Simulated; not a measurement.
# V4C4O12, PBE +U: a self-consistent calculation at fixed positions

Program: an electronic-structure code (development build), plane waves with its own PAW datasets. The cell is a known structure type with other elements put in, at an estimated volume. It was generated, and needn't be a real material.

## Input

Lengths are in Å, energies in eV and positions fractional. Keys for the starting density, mixing and convergence are left out.

```yaml
crystal:
  lattice:
    - [2.33097863, 4.03738064, 0.0]
    - [-4.66195726, 5.38317385, 5.01818712]
    - [2.33097863, 1.34579321, 5.01818712]
  atoms:
    - { symbol: V, position: [0.0, 0.0, 0.0] }
    - { symbol: V, position: [0.5, 0.5, 0.5] }
    - { symbol: V, position: [0.25, 0.25, 0.25] }
    - { symbol: V, position: [0.75, 0.75, 0.75] }
    - { symbol: C, position: [0.125, 0.625, 0.125] }
    - { symbol: C, position: [0.625, 0.125, 0.625] }
    - { symbol: C, position: [0.375, 0.875, 0.375] }
    - { symbol: C, position: [0.875, 0.375, 0.875] }
    - { symbol: O, position: [0.2632, 0.4868, 0.2632] }
    - { symbol: O, position: [0.7632, 0.9868, 0.7632] }
    - { symbol: O, position: [0.2632, 0.7632, 0.9868] }
    - { symbol: O, position: [0.7632, 0.2632, 0.4868] }
    - { symbol: O, position: [0.3486, 0.125, 0.625] }
    - { symbol: O, position: [0.8486, 0.625, 0.125] }
    - { symbol: O, position: [0.2368, 0.0132, 0.2368] }
    - { symbol: O, position: [0.7368, 0.5132, 0.7368] }
    - { symbol: O, position: [0.2368, 0.7368, 0.5132] }
    - { symbol: O, position: [0.7368, 0.2368, 0.0132] }
    - { symbol: O, position: [0.1514, 0.375, 0.875] }
    - { symbol: O, position: [0.6514, 0.875, 0.375] }
kpoints:
  mp_grid: { grid: [4, 3, 4], shift: [0.5, 0.5, 0.5] }
magnetization:
  spin_polarized: true
scf:
  occupations: { method: fermi_dirac, width: 0.0772 }
hamiltonian:
  pseudopotentials: { kind: paw }
  xc: pbe
  hubbard: { projectors: atomic, sites: [{ species: V, l: d, u_eff: 2.53 }] }
basis:
  ecutwfc: 420
```

## Result

- Free energy: -19457.9123 eV per cell, -972.8956 eV per atom (its zero depends on the PAW datasets)
- Energy extrapolated to zero smearing: -19457.9123 eV per cell
- Valence electrons: 140
- k-points at the start of the run: 24
- Spin: collinear
- Total spin moment of the cell: about 12.0 μB

Electrons near each atom are the smooth valence density's integral over a sphere (radii in Å: V 1.40, C 1.06, O 0.95). The spheres may overlap, only waves up to 11 Å⁻¹ are summed, and the values aren't ionic charges. The spin moments are the program's own, from other spheres that don't overlap.

| Atom | Electrons | Spin moment, μB |
|---|---|---|
| V 1 | 12.32 | 2.24 |
| V 2 | 12.32 | 2.24 |
| V 3 | 12.32 | 2.24 |
| V 4 | 12.32 | 2.24 |
| C 5 | 5.94 | 0.03 |
| C 6 | 5.94 | 0.03 |
| C 7 | 5.94 | 0.03 |
| C 8 | 5.94 | 0.03 |
| O 9 | 6.01 | -0.01 |
| O 10 | 6.01 | -0.01 |
| O 11 | 6.01 | -0.01 |
| O 12 | 6.01 | -0.01 |
| O 13 | 6.01 | -0.01 |
| O 14 | 6.01 | -0.01 |
| O 15 | 6.01 | -0.01 |
| O 16 | 6.01 | -0.01 |
| O 17 | 6.01 | -0.01 |
| O 18 | 6.01 | -0.01 |
| O 19 | 6.01 | -0.01 |
| O 20 | 6.01 | -0.01 |

Long-wave Fourier components of the smooth valence density, as its integral over the cell times exp(-iG·r), in electrons:

| h k l | d, Å | Re | Im |
|---|---|---|---|
| 1 2 1 | 3.558 | 14.7 | 0.00 |
| 1 -1 0 | 3.558 | 14.7 | 0.00 |
| 0 1 -1 | 3.558 | 14.7 | 0.00 |
| 1 0 -1 | 2.753 | 50.0 | 0.00 |
| 1 1 2 | 2.753 | 50.0 | 0.00 |
| 0 3 1 | 2.753 | 50.0 | 0.00 |
| 0 2 2 | 2.509 | -24.1 | 0.00 |
| 2 1 1 | 2.331 | 14.5 | 0.00 |
| 1 3 0 | 2.331 | 14.5 | 0.00 |
| 1 -2 1 | 2.331 | 14.5 | 0.00 |
| 2 0 0 | 2.114 | -30.0 | 0.00 |
| 2 2 2 | 2.114 | 30.0 | 0.00 |
| 1 2 -1 | 2.114 | 30.0 | 0.00 |
| 1 -1 2 | 2.114 | -30.0 | 0.00 |

This state isn't known to be the ground state.
